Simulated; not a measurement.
# N3Cs3P2CaZn2, PBE: a self-consistent calculation at fixed positions

Program: an electronic-structure code (development build), plane waves with its own PAW datasets. The cell is a stack of two films. It was generated, and needn't be a real material.

## Input

Lengths are in Å, energies in eV and positions fractional. Keys for the starting density, mixing and convergence are left out.

```yaml
crystal:
  lattice:
    - [4.444089, 0.02055, -0.100779]
    - [-0.02055, -4.134681, -0.053594]
    - [-0.459989, 0.244621, 19.926954]
  atoms:
    - { symbol: "N", position: [0.224756, 0.946474, 0.050354] }
    - { symbol: "N", position: [0.295187, 0.02795, 0.288086] }
    - { symbol: "N", position: [0.270847, 0.00715, 0.50476] }
    - { symbol: Cs, position: [0.800068, 0.516635, 0.187836] }
    - { symbol: Cs, position: [0.774162, 0.465343, 0.395369] }
    - { symbol: Cs, position: [0.860312, 0.520392, 0.628691] }
    - { symbol: P, position: [0.728119, 0.685984, 0.875205] }
    - { symbol: P, position: [0.666939, 0.709433, 0.748577] }
    - { symbol: Ca, position: [0.204703, 0.23008, 0.816035] }
    - { symbol: Zn, position: [0.679627, 0.198447, 0.941269] }
    - { symbol: Zn, position: [0.180618, 0.725887, 0.933204] }
kpoints:
  mp_grid: { grid: [4, 4, 1], shift: [0.0, 0.5, 0.0] }
magnetization:
  spin_polarized: false
scf:
  occupations: { method: fermi_dirac, width: 0.1041 }
  lower_state_search: "off"
hamiltonian:
  pseudopotentials: { kind: paw }
  xc: pbe
basis:
  ecutwfc: 420
```

## Result

- Free energy: -28118.6200 eV per cell, -2556.2382 eV per atom (its zero depends on the PAW datasets)
- Energy extrapolated to zero smearing: -28118.2735 eV per cell
- Valence electrons: 86
- k-points at the start of the run: 8
- Spin: not polarised

Electrons near each atom are the smooth valence density's integral over a sphere (radii in Å: N 1.02, Cs 1.40, P 1.39, Ca 1.40, Zn 1.40). The spheres may overlap, only waves up to 11 Å⁻¹ are summed, and the values aren't ionic charges.

| Atom | Electrons |
|---|---|
| N 1 | 4.18 |
| N 2 | 4.23 |
| N 3 | 4.20 |
| Cs 4 | 6.66 |
| Cs 5 | 6.67 |
| Cs 6 | 6.74 |
| P 7 | 4.55 |
| P 8 | 4.33 |
| Ca 9 | 8.37 |
| Zn 10 | 11.05 |
| Zn 11 | 11.20 |

Long-wave Fourier components of the smooth valence density, as its integral over the cell times exp(-iG·r), in electrons:

| h k l | d, Å | Re | Im |
|---|---|---|---|
| 0 0 1 | 19.907 | 18.2 | 13.1 |
| 0 0 2 | 9.953 | 5.89 | 20.9 |
| 0 0 3 | 6.636 | 0.19 | 17.1 |
| 0 0 4 | 4.977 | -2.81 | 13.5 |
| 1 0 0 | 4.440 | 4.56 | 0.39 |
| 1 0 -1 | 4.377 | -1.75 | -5.68 |
| 1 0 1 | 4.292 | 0.94 | -2.59 |
| 0 1 0 | 4.133 | -1.59 | -0.35 |
| 1 0 -2 | 4.126 | -4.43 | -0.63 |
| 0 1 -1 | 4.068 | 4.77 | 3.07 |
| 0 1 1 | 4.027 | 4.79 | -0.06 |
| 1 0 2 | 3.988 | 4.09 | -6.33 |
| 0 0 5 | 3.981 | 0.12 | 9.00 |
| 0 1 -2 | 3.853 | 2.78 | -0.92 |

This state isn't known to be the ground state.
